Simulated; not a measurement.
# Be8O8, PBE: a self-consistent calculation at fixed positions

Program: an electronic-structure code (development build), plane waves with its own PAW datasets. The cell is strained, with displaced atoms. It was generated, and needn't be a real material.

## Input

Lengths are in Å, energies in eV and positions fractional. Keys for the starting density, mixing and convergence are left out.

```yaml
crystal:
  lattice:
    - [3.875662, 2.230469, -0.125444]
    - [-2.735658, 4.724008, 0.151345]
    - [-0.163212, 0.047591, 4.25581]
  atoms:
    - { symbol: Be, position: [0.174677, 0.241974, 0.990439] }
    - { symbol: Be, position: [0.165048, 0.740145, 0.990336] }
    - { symbol: Be, position: [0.665684, 0.005503, 0.984455] }
    - { symbol: Be, position: [0.675354, 0.503208, 0.992965] }
    - { symbol: Be, position: [0.324124, 0.501767, 0.500413] }
    - { symbol: Be, position: [0.320648, 0.990178, 0.490508] }
    - { symbol: Be, position: [0.846021, 0.235965, 0.505587] }
    - { symbol: Be, position: [0.850799, 0.745638, 0.495772] }
    - { symbol: O, position: [0.166533, 0.246292, 0.396266] }
    - { symbol: O, position: [0.170875, 0.764476, 0.386658] }
    - { symbol: O, position: [0.669497, 0.987902, 0.374668] }
    - { symbol: O, position: [0.649129, 0.505608, 0.381233] }
    - { symbol: O, position: [0.326717, 0.489558, 0.90021] }
    - { symbol: O, position: [0.318219, 0.016128, 0.880166] }
    - { symbol: O, position: [0.852356, 0.253712, 0.874799] }
    - { symbol: O, position: [0.8305, 0.748571, 0.88935] }
kpoints:
  mp_grid: { grid: [4, 4, 4], shift: [0.5, 0.5, 0.0] }
magnetization:
  spin_polarized: false
scf:
  occupations: { method: fermi_dirac }
  lower_state_search: "off"
hamiltonian:
  pseudopotentials: { kind: paw }
  xc: pbe
basis:
  ecutwfc: 420
```

## Result

- Free energy: -5303.4225 eV per cell, -331.4639 eV per atom (its zero depends on the PAW datasets)
- Energy extrapolated to zero smearing: -5303.4225 eV per cell
- Valence electrons: 64
- k-points at the start of the run: 32
- Spin: not polarised

Electrons near each atom are the smooth valence density's integral over a sphere (radii in Å: Be 1.31, O 0.95). The spheres may overlap, only waves up to 11 Å⁻¹ are summed, and the values aren't ionic charges.

| Atom | Electrons |
|---|---|
| Be 1 | 5.80 |
| Be 2 | 4.65 |
| Be 3 | 4.55 |
| Be 4 | 4.80 |
| Be 5 | 4.72 |
| Be 6 | 5.28 |
| Be 7 | 4.80 |
| Be 8 | 4.94 |
| O 9 | 6.00 |
| O 10 | 6.04 |
| O 11 | 5.95 |
| O 12 | 5.94 |
| O 13 | 5.99 |
| O 14 | 6.00 |
| O 15 | 6.01 |
| O 16 | 6.00 |

Long-wave Fourier components of the smooth valence density, as the integral over the cell of the density times exp(-iG·r), in electrons:

| h k l | d, Å | Re | Im |
|---|---|---|---|
| 0 1 0 | 5.452 | 0.50 | -0.30 |
| 1 0 0 | 4.466 | 0.86 | -1.15 |
| 0 0 1 | 4.246 | 0.07 | 0.04 |
| 1 -1 0 | 3.456 | 2.50 | 0.21 |
| 1 1 0 | 3.455 | -0.56 | -1.01 |
| 0 1 1 | 3.446 | 0.67 | -0.75 |
| 0 1 -1 | 3.262 | -2.33 | -0.42 |
| 1 0 -1 | 3.166 | 0.12 | -1.40 |
| 1 0 1 | 2.995 | 0.84 | 1.51 |
| 1 -1 -1 | 2.790 | -0.12 | 0.22 |
| 0 2 0 | 2.726 | -0.15 | 0.54 |
| 1 1 -1 | 2.689 | -1.62 | 1.53 |
| 1 1 1 | 2.670 | -0.32 | -0.06 |
| 1 -1 1 | 2.583 | 0.55 | -0.24 |

This state isn't known to be the ground state.
